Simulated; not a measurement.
# Te4Ti2Lu, r2SCAN: a self-consistent calculation at fixed positions

Program: an electronic-structure code (development build), plane waves with its own PAW datasets. The cell is a known structure type with other elements put in, then strained and with its atoms displaced. It was generated, and needn't be a real material.

## Input

Lengths are in Å, energies in eV and positions fractional. Keys for the starting density, mixing and convergence are left out.

```yaml
crystal:
  lattice:
    - [-0.048221, -0.09711, 6.26564]
    - [3.816847, -3.880179, 3.162787]
    - [3.900298, 3.915408, -3.221905]
  atoms:
    - { symbol: Te, position: [0.315534, 0.98254, 0.610917] }
    - { symbol: Te, position: [0.282019, 0.44229, 0.966812] }
    - { symbol: Te, position: [0.639571, 0.022819, 0.356556] }
    - { symbol: Te, position: [0.743956, 0.539334, 0.96281] }
    - { symbol: Ti, position: [0.760469, 0.411285, 0.543536] }
    - { symbol: Ti, position: [0.267397, 0.498118, 0.504613] }
    - { symbol: Lu, position: [0.984765, 0.953394, 0.026866] }
kpoints:
  mp_grid: { grid: [4, 4, 4], shift: [0.5, 0.0, 0.0] }
magnetization:
  spin_polarized: false
scf:
  occupations: { method: fermi_dirac }
  lower_state_search: "off"
hamiltonian:
  pseudopotentials: { kind: paw }
  xc: r2scan
basis:
  ecutwfc: 500
```

## Result

- Free energy: -47733.1557 eV per cell, -6819.0222 eV per atom (its zero depends on the PAW datasets)
- Energy extrapolated to zero smearing: -47733.0430 eV per cell
- Valence electrons: 113
- k-points at the start of the run: 32
- Spin: not polarised

Electrons near each atom are the smooth valence density's integral over a sphere (radii in Å: Te 1.40, Ti 1.40, Lu 1.40). The spheres may overlap, only waves up to 11 Å⁻¹ are summed, and the values aren't ionic charges.

| Atom | Electrons |
|---|---|
| Te 1 | 14.16 |
| Te 2 | 14.22 |
| Te 3 | 14.16 |
| Te 4 | 14.22 |
| Ti 5 | 10.76 |
| Ti 6 | 10.59 |
| Lu 7 | 22.67 |

Long-wave Fourier components of the smooth valence density, as its integral over the cell times exp(-iG·r), in electrons:

| h k l | d, Å | Re | Im |
|---|---|---|---|
| 0 0 1 | 5.473 | 9.19 | 3.34 |
| 0 1 0 | 5.425 | 3.33 | -1.09 |
| 1 1 -1 | 4.933 | -3.82 | 9.47 |
| 1 0 -1 | 4.899 | 14.3 | 6.24 |
| 1 1 0 | 4.827 | 9.82 | 7.86 |
| 1 0 0 | 4.786 | 4.15 | 0.40 |
| 0 1 1 | 3.858 | -2.54 | -2.87 |
| 0 1 -1 | 3.848 | -3.15 | 20.6 |
| 2 1 -1 | 3.131 | 38.6 | 4.10 |
| 1 1 -2 | 3.071 | 33.8 | 15.6 |
| 1 0 -2 | 3.065 | 26.7 | 6.25 |
| 1 2 -1 | 3.036 | 18.7 | 16.8 |
| 1 2 0 | 3.013 | 9.40 | 6.77 |
| 1 -1 -1 | 3.013 | 23.5 | -3.65 |

This state isn't known to be the ground state.
